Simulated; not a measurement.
# Hf4Si4Se4, PBE: a self-consistent calculation at fixed positions

Program: an electronic-structure code (development build), plane waves with its own PAW datasets. The cell is strained, with displaced atoms. It was generated, and needn't be a real material.

## Input

Lengths are in Å, energies in eV and positions fractional. Keys for the starting density, mixing and convergence are left out.

```yaml
crystal:
  lattice:
    - [7.25548, 0.008426, 0.083487]
    - [0.004213, 3.703789, 0.04842]
    - [3.723417, 0.115192, 8.019752]
  atoms:
    - { symbol: Hf, position: [0.404291, 0.449214, 0.249018] }
    - { symbol: Hf, position: [0.881884, 0.528301, 0.257514] }
    - { symbol: Hf, position: [0.374977, 0.050851, 0.743428] }
    - { symbol: Hf, position: [0.893116, 0.013123, 0.77749] }
    - { symbol: Si, position: [0.00832, 0.990144, 0.012777] }
    - { symbol: Si, position: [0.506756, 0.973455, 0.000127] }
    - { symbol: Si, position: [0.236785, 0.494873, 0.995563] }
    - { symbol: Si, position: [0.756569, 0.472526, 0.000191] }
    - { symbol: Se, position: [0.17876, 0.512171, 0.621388] }
    - { symbol: Se, position: [0.652213, 0.57281, 0.633692] }
    - { symbol: Se, position: [0.04159, 0.061616, 0.404425] }
    - { symbol: Se, position: [0.541787, 0.036333, 0.379349] }
kpoints:
  mp_grid: { grid: [3, 5, 3], shift: [0.5, 0.5, 0.5] }
magnetization:
  spin_polarized: false
scf:
  occupations: { method: fermi_dirac }
  lower_state_search: "off"
hamiltonian:
  pseudopotentials: { kind: paw }
  xc: pbe
basis:
  ecutwfc: 420
```

## Result

- Free energy: -87313.6825 eV per cell, -7276.1402 eV per atom (its zero depends on the PAW datasets)
- Energy extrapolated to zero smearing: -87313.6427 eV per cell
- Valence electrons: 184
- k-points at the start of the run: 23
- Spin: not polarised

Electrons near each atom are the smooth valence density's integral over a sphere (radii in Å: Hf 1.40, Si 1.40, Se 1.40). The spheres may overlap, only waves up to 11 Å⁻¹ are summed, and the values aren't ionic charges.

| Atom | Electrons |
|---|---|
| Hf 1 | 24.20 |
| Hf 2 | 24.06 |
| Hf 3 | 24.17 |
| Hf 4 | 24.22 |
| Si 5 | 3.84 |
| Si 6 | 3.57 |
| Si 7 | 3.64 |
| Si 8 | 3.79 |
| Se 9 | 15.26 |
| Se 10 | 15.21 |
| Se 11 | 15.14 |
| Se 12 | 15.35 |

Long-wave Fourier components of the smooth valence density, as its integral over the cell times exp(-iG·r), in electrons:

| h k l | d, Å | Re | Im |
|---|---|---|---|
| 0 0 1 | 7.974 | -28.5 | 2.22 |
| 1 0 1 | 6.662 | 8.48 | 7.46 |
| 1 0 0 | 6.545 | -1.96 | -0.63 |
| 1 0 2 | 4.337 | -1.92 | 6.79 |
| 1 0 -1 | 4.241 | -2.34 | 0.95 |
| 0 0 2 | 3.987 | -67.4 | 5.84 |
| 0 1 0 | 3.703 | 0.35 | -11.5 |
| 2 0 1 | 3.627 | -0.56 | -0.92 |
| 0 1 1 | 3.393 | -2.54 | 43.6 |
| 2 0 2 | 3.331 | -22.9 | -41.5 |
| 0 1 -1 | 3.324 | 5.43 | -40.5 |
| 2 0 0 | 3.273 | 21.3 | 39.9 |
| 1 1 1 | 3.254 | 9.59 | 7.30 |
| 1 -1 0 | 3.236 | 15.5 | -6.92 |

This state isn't known to be the ground state.
